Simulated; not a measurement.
# LaRbI2, HSE06 with spin-orbit coupling: a self-consistent calculation at fixed positions

Program: an electronic-structure code (development build), plane waves with its own PAW datasets. The cell is a known structure type with other elements put in, then strained and with its atoms displaced. It was generated, and needn't be a real material.

## Input

Lengths are in Å, energies in eV and positions fractional. Keys for the starting density, mixing and convergence are left out.

```yaml
crystal:
  lattice:
    - [4.589917, -0.045454, 0.064024]
    - [-2.334323, 3.999274, 0.023272]
    - [0.138343, -2.539254, 7.734635]
  atoms:
    - { symbol: La, position: [0.490273, 0.020605, 0.503897] }
    - { symbol: Rb, position: [0.984524, 0.983478, 0.000585] }
    - { symbol: I, position: [0.222921, 0.405627, 0.661505] }
    - { symbol: I, position: [0.781885, 0.569223, 0.336785] }
kpoints:
  mp_grid: { grid: [3, 3, 1], shift: [0, 0, 0] }
magnetization:
  noncollinear: true
  spin_orbit: true
scf:
  occupations: { method: fermi_dirac }
hamiltonian:
  pseudopotentials: { kind: paw_fr }
  xc: hse06
basis:
  ecutwfc: 420
```

## Result

The hybrid ran on the mesh above. Its free energy and density were then corrected to a 5×5×3 mesh, by adding the change that a PBE run showed between the two meshes.

- Free energy: -24554.9286 eV per cell, -6138.7322 eV per atom (its zero depends on the PAW datasets)
- Valence electrons: 54
- k-points at the start of the run: 5
- Spin: spinor wavefunctions, with every site's spin moment under 0.01 μB

Electrons near each atom are the smooth valence density's integral over a sphere (radii in Å: La 1.40, Rb 1.40, I 1.40). The spheres may overlap, only waves up to 11 Å⁻¹ are summed, and the values aren't ionic charges.

| Atom | Electrons |
|---|---|
| La 1 | 8.51 |
| Rb 2 | 7.47 |
| I 3 | 15.35 |
| I 4 | 15.31 |

Long-wave Fourier components of the smooth valence density, as its integral over the cell times exp(-iG·r), in electrons:

| h k l | d, Å | Re | Im |
|---|---|---|---|
| 0 0 1 | 7.767 | -17.8 | 0.12 |
| 1 -1 0 | 3.944 | 7.56 | -1.95 |
| 1 0 0 | 3.909 | 4.04 | 0.11 |
| 0 1 -1 | 3.900 | 0.44 | 1.27 |
| 0 0 2 | 3.883 | 0.06 | -0.43 |
| 1 -1 1 | 3.804 | -12.6 | 2.99 |
| 0 1 0 | 3.795 | -9.99 | -1.87 |
| 1 0 -1 | 3.688 | -11.5 | 1.47 |
| 1 0 1 | 3.324 | 25.7 | 0.46 |
| 1 -1 -1 | 3.286 | 23.0 | -0.35 |
| 0 1 -2 | 3.240 | 26.9 | 1.34 |
| 0 1 1 | 3.068 | 18.2 | 2.63 |
| 1 -1 2 | 3.055 | 14.5 | -1.89 |
| 1 0 -2 | 2.952 | 16.0 | -0.42 |

This state isn't known to be the ground state.
